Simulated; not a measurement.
# B2FeMoBr6, B3LYP5: a self-consistent calculation at fixed positions

Program: an electronic-structure code (development build), plane waves with its own PAW datasets. The cell is a known structure type with other elements put in, at an estimated volume. It was generated, and needn't be a real material.

## Input

Lengths are in Å, energies in eV and positions fractional. Keys for the starting density, mixing and convergence are left out.

```yaml
crystal:
  lattice:
    - [0.0, 4.682878, 4.682878]
    - [4.682878, 0.0, 4.682878]
    - [4.682878, 4.682878, 0.0]
  atoms:
    - { symbol: B, position: [0.25, 0.25, 0.25] }
    - { symbol: B, position: [0.75, 0.75, 0.75] }
    - { symbol: Fe, position: [0.5, 0.5, 0.5] }
    - { symbol: Mo, position: [0.0, 0.0, 0.0] }
    - { symbol: Br, position: [0.7568, 0.2432, 0.2432] }
    - { symbol: Br, position: [0.2432, 0.7568, 0.2432] }
    - { symbol: Br, position: [0.2432, 0.7568, 0.7568] }
    - { symbol: Br, position: [0.7568, 0.2432, 0.7568] }
    - { symbol: Br, position: [0.2432, 0.2432, 0.7568] }
    - { symbol: Br, position: [0.7568, 0.7568, 0.2432] }
kpoints:
  mp_grid: { grid: [2, 2, 2], shift: [0, 0, 0] }
magnetization:
  spin_polarized: false
scf:
  occupations: { method: fermi_dirac }
hamiltonian:
  pseudopotentials: { kind: paw }
  xc: b3lyp5
basis:
  ecutwfc: 420
```

## Result

The hybrid ran on the mesh above. Its free energy and density were then corrected to a 4×4×4 mesh, by adding the change that a BLYP run showed between the two meshes.

- Free energy: -26485.6490 eV per cell, -2648.5649 eV per atom (its zero depends on the PAW datasets)
- Valence electrons: 78
- k-points at the start of the run: 3
- Spin: not polarised

Electrons near each atom are the smooth valence density's integral over a sphere (radii in Å: B 1.15, Fe 1.40, Mo 1.40, Br 1.40). The spheres may overlap, only waves up to 11 Å⁻¹ are summed, and the values aren't ionic charges.

| Atom | Electrons |
|---|---|
| B 1 | 1.82 |
| B 2 | 1.82 |
| Fe 3 | 15.76 |
| Mo 4 | 13.69 |
| Br 5 | 6.40 |
| Br 6 | 6.40 |
| Br 7 | 6.40 |
| Br 8 | 6.40 |
| Br 9 | 6.40 |
| Br 10 | 6.40 |

Long-wave Fourier components of the smooth valence density, as its integral over the cell times exp(-iG·r), in electrons:

| h k l | d, Å | Re | Im |
|---|---|---|---|
| 0 0 1 | 5.407 | -1.38 | 0.00 |
| 0 1 0 | 5.407 | -1.38 | 0.00 |
| 1 0 0 | 5.407 | -1.38 | 0.00 |
| 1 1 1 | 5.407 | -1.38 | 0.00 |
| 0 1 1 | 4.683 | 30.1 | 0.00 |
| 1 0 1 | 4.683 | 30.1 | 0.00 |
| 1 1 0 | 4.683 | 30.1 | 0.00 |
| 0 1 -1 | 3.311 | 16.3 | 0.00 |
| 1 0 -1 | 3.311 | 16.3 | 0.00 |
| 1 1 2 | 3.311 | 16.3 | 0.00 |
| 1 2 1 | 3.311 | 16.3 | 0.00 |
| 1 -1 0 | 3.311 | 16.3 | 0.00 |
| 2 1 1 | 3.311 | 16.3 | 0.00 |
| 0 1 2 | 2.824 | -3.93 | 0.00 |

This state isn't known to be the ground state.
